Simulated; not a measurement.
# Sr3Hf, PBE0: a self-consistent calculation at fixed positions

Program: an electronic-structure code (development build), plane waves with its own PAW datasets. The cell is a known structure type with other elements put in, at an estimated volume. It was generated, and needn't be a real material.

## Input

Lengths are in Å, energies in eV and positions fractional. Keys for the starting density, mixing and convergence are left out.

```yaml
crystal:
  lattice:
    - [4.95682, 0.0, 0.0]
    - [0.0, 4.95682, 0.0]
    - [0.0, 0.0, 4.95682]
  atoms:
    - { symbol: Sr, position: [0.0, 0.5, 0.5] }
    - { symbol: Sr, position: [0.5, 0.0, 0.5] }
    - { symbol: Sr, position: [0.5, 0.5, 0.0] }
    - { symbol: Hf, position: [0.0, 0.0, 0.0] }
kpoints:
  mp_grid: { grid: [2, 2, 2], shift: [0, 0, 0] }
magnetization:
  spin_polarized: false
scf:
  occupations: { method: fermi_dirac, width: 0.0125 }
hamiltonian:
  pseudopotentials: { kind: paw }
  xc: pbe0
basis:
  ecutwfc: 420
```

## Result

The hybrid ran on the mesh above. Its free energy and density were then corrected to a 4×4×4 mesh, by adding the change that a PBE run showed between the two meshes.

- Free energy: -26354.4727 eV per cell, -6588.6182 eV per atom (its zero depends on the PAW datasets)
- Valence electrons: 56
- k-points at the start of the run: 4
- Spin: not polarised

Electrons near each atom are the smooth valence density's integral over a sphere (radii in Å: Sr 1.40, Hf 1.40). The spheres may overlap, only waves up to 11 Å⁻¹ are summed, and the values aren't ionic charges.

| Atom | Electrons |
|---|---|
| Sr 1 | 8.20 |
| Sr 2 | 8.20 |
| Sr 3 | 8.20 |
| Hf 4 | 23.81 |

Long-wave Fourier components of the smooth valence density, as its integral over the cell times exp(-iG·r), in electrons:

| h k l | d, Å | Re | Im |
|---|---|---|---|
| 0 0 1 | 4.957 | 14.8 | 0.00 |
| 0 1 0 | 4.957 | 14.8 | 0.00 |
| 1 0 0 | 4.957 | 14.8 | 0.00 |
| 0 1 1 | 3.505 | 13.5 | 0.00 |
| 0 1 -1 | 3.505 | 13.5 | 0.00 |
| 1 0 1 | 3.505 | 13.5 | 0.00 |
| 1 0 -1 | 3.505 | 13.5 | 0.00 |
| 1 1 0 | 3.505 | 13.5 | 0.00 |
| 1 -1 0 | 3.505 | 13.5 | 0.00 |
| 1 1 1 | 2.862 | 29.6 | 0.00 |
| 1 1 -1 | 2.862 | 29.6 | 0.00 |
| 1 -1 1 | 2.862 | 29.6 | 0.00 |
| 1 -1 -1 | 2.862 | 29.6 | 0.00 |
| 0 0 2 | 2.478 | 25.7 | 0.00 |

This state isn't known to be the ground state.
